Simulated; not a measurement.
# LiCs2F6Ga, BLYP with spin-orbit coupling: a self-consistent calculation at fixed positions

Program: an electronic-structure code (development build), plane waves with its own PAW datasets. The cell matches entry 1529579 of the Crystallography Open Database, at 1.016 times its volume per atom.

## Input

Lengths are in Å, energies in eV and positions fractional. Keys for the starting density, mixing and convergence are left out.

```yaml
crystal:
  lattice:
    - [3.141395, 5.441052, 0.0]
    - [-3.141395, 5.441052, 0.0]
    - [0.0, 0.0, 5.113501]
  atoms:
    - { symbol: Li, position: [0.0, 0.0, 0.5] }
    - { symbol: Cs, position: [0.3333, 0.3333, 0.2699] }
    - { symbol: Cs, position: [0.6666, 0.6667, 0.7301] }
    - { symbol: F, position: [0.1388, 0.1392, 0.7618] }
    - { symbol: F, position: [0.722, 0.1388, 0.7618] }
    - { symbol: F, position: [0.1392, 0.722, 0.7618] }
    - { symbol: F, position: [0.278, 0.8608, 0.2382] }
    - { symbol: F, position: [0.8608, 0.8612, 0.2382] }
    - { symbol: F, position: [0.8612, 0.278, 0.2382] }
    - { symbol: Ga, position: [0.0, 0.0, 0.0] }
kpoints:
  mp_grid: { grid: [4, 4, 4], shift: [0.0, 0.0, 0.5] }
magnetization:
  noncollinear: true
  spin_orbit: true
scf:
  occupations: { method: methfessel_paxton, width: 0.2456 }
hamiltonian:
  pseudopotentials: { kind: paw_fr }
  xc: blyp
basis:
  ecutwfc: 420
```

## Result

- Free energy: -20262.2280 eV per cell, -2026.2228 eV per atom (its zero depends on the PAW datasets)
- Energy extrapolated to zero smearing: -20262.2280 eV per cell
- Valence electrons: 76
- k-points at the start of the run: 20
- Spin: spinor wavefunctions, with every site's spin moment under 0.01 μB

Electrons near each atom are the smooth valence density's integral over a sphere (radii in Å: Li 1.40, Cs 1.40, F 0.96, Ga 1.40). The spheres may overlap, only waves up to 11 Å⁻¹ are summed, and the values aren't ionic charges.

| Atom | Electrons |
|---|---|
| Li 1 | 3.64 |
| Cs 2 | 6.68 |
| Cs 3 | 6.68 |
| F 4 | 6.71 |
| F 5 | 6.71 |
| F 6 | 6.71 |
| F 7 | 6.71 |
| F 8 | 6.71 |
| F 9 | 6.71 |
| Ga 10 | 12.88 |

Long-wave Fourier components of the smooth valence density, as its integral over the cell times exp(-iG·r), in electrons:

| h k l | d, Å | Re | Im |
|---|---|---|---|
| 0 1 0 | 5.441 | 22.0 | 0.00 |
| 1 0 0 | 5.441 | 22.0 | 0.00 |
| 1 1 0 | 5.441 | 22.0 | 0.00 |
| 0 0 1 | 5.114 | 10.0 | 0.00 |
| 0 1 1 | 3.726 | 8.53 | 0.00 |
| 0 1 -1 | 3.726 | 10.0 | 0.00 |
| 1 0 1 | 3.726 | 8.53 | 0.00 |
| 1 0 -1 | 3.726 | 10.0 | 0.00 |
| 1 1 1 | 3.726 | 10.0 | 0.00 |
| 1 1 -1 | 3.726 | 8.53 | 0.00 |
| 1 2 0 | 3.141 | 9.27 | 0.06 |
| 1 -1 0 | 3.141 | 9.27 | 0.06 |
| 2 1 0 | 3.141 | 9.27 | -0.05 |
| 0 2 0 | 2.720 | -5.58 | 0.00 |

This state isn't known to be the ground state.
